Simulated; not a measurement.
# CaSnB2O6, PBE: a self-consistent calculation at fixed positions

Program: an electronic-structure code (development build), plane waves with its own PAW datasets. The cell matches entry 9009324 of the Crystallography Open Database, at 0.982 times its volume per atom.

## Input

Lengths are in Å, energies in eV and positions fractional. Keys for the starting density, mixing and convergence are left out.

```yaml
crystal:
  lattice:
    - [2.41469, 4.182364, 0.0]
    - [-2.41469, 4.182364, 0.0]
    - [-2.41469, 1.394118, 5.328422]
  atoms:
    - { symbol: Ca, position: [0.0, 0.0, 0.0] }
    - { symbol: Sn, position: [0.5, 0.0, 0.5] }
    - { symbol: B, position: [0.2395, 0.521, 0.7185] }
    - { symbol: B, position: [0.7605, 0.479, 0.2815] }
    - { symbol: O, position: [0.508, 0.219, 0.7251] }
    - { symbol: O, position: [0.273, 0.7829, 0.7251] }
    - { symbol: O, position: [0.9441, 0.5479, 0.7251] }
    - { symbol: O, position: [0.492, 0.781, 0.2749] }
    - { symbol: O, position: [0.727, 0.2171, 0.2749] }
    - { symbol: O, position: [0.0559, 0.4521, 0.2749] }
kpoints:
  mp_grid: { grid: [5, 5, 4], shift: [0.0, 0.5, 0.0] }
magnetization:
  spin_polarized: false
scf:
  occupations: { method: fermi_dirac }
  lower_state_search: "off"
hamiltonian:
  pseudopotentials: { kind: paw }
  xc: pbe
basis:
  ecutwfc: 420
```

## Result

- Free energy: -11566.5459 eV per cell, -1156.6546 eV per atom (its zero depends on the PAW datasets)
- Energy extrapolated to zero smearing: -11566.5459 eV per cell
- Valence electrons: 66
- k-points at the start of the run: 51
- Spin: not polarised

Electrons near each atom are the smooth valence density's integral over a sphere (radii in Å: Ca 1.40, Sn 1.40, B 1.15, O 0.95). The spheres may overlap, only waves up to 11 Å⁻¹ are summed, and the values aren't ionic charges.

| Atom | Electrons |
|---|---|
| Ca 1 | 8.55 |
| Sn 2 | 12.83 |
| B 3 | 5.44 |
| B 4 | 5.44 |
| O 5 | 5.93 |
| O 6 | 5.93 |
| O 7 | 5.93 |
| O 8 | 5.93 |
| O 9 | 5.93 |
| O 10 | 5.93 |

Long-wave Fourier components of the smooth valence density, as its integral over the cell times exp(-iG·r), in electrons:

| h k l | d, Å | Re | Im |
|---|---|---|---|
| 0 0 1 | 5.328 | -9.34 | 0.00 |
| 1 1 0 | 4.046 | -4.78 | 0.00 |
| 0 1 1 | 4.046 | -4.78 | 0.00 |
| 1 0 0 | 4.046 | -4.78 | 0.00 |
| 1 1 1 | 3.706 | 7.25 | 0.00 |
| 0 1 0 | 3.706 | 7.25 | 0.00 |
| 1 0 -1 | 3.706 | 7.25 | 0.00 |
| 0 1 2 | 2.889 | 20.8 | 0.00 |
| 1 0 1 | 2.889 | 20.8 | 0.00 |
| 1 1 -1 | 2.889 | 20.8 | 0.00 |
| 0 0 2 | 2.664 | -13.4 | 0.00 |
| 1 0 -2 | 2.540 | 1.48 | 0.00 |
| 1 1 2 | 2.540 | 1.48 | 0.00 |
| 0 1 -1 | 2.540 | 1.48 | 0.00 |

This state isn't known to be the ground state.
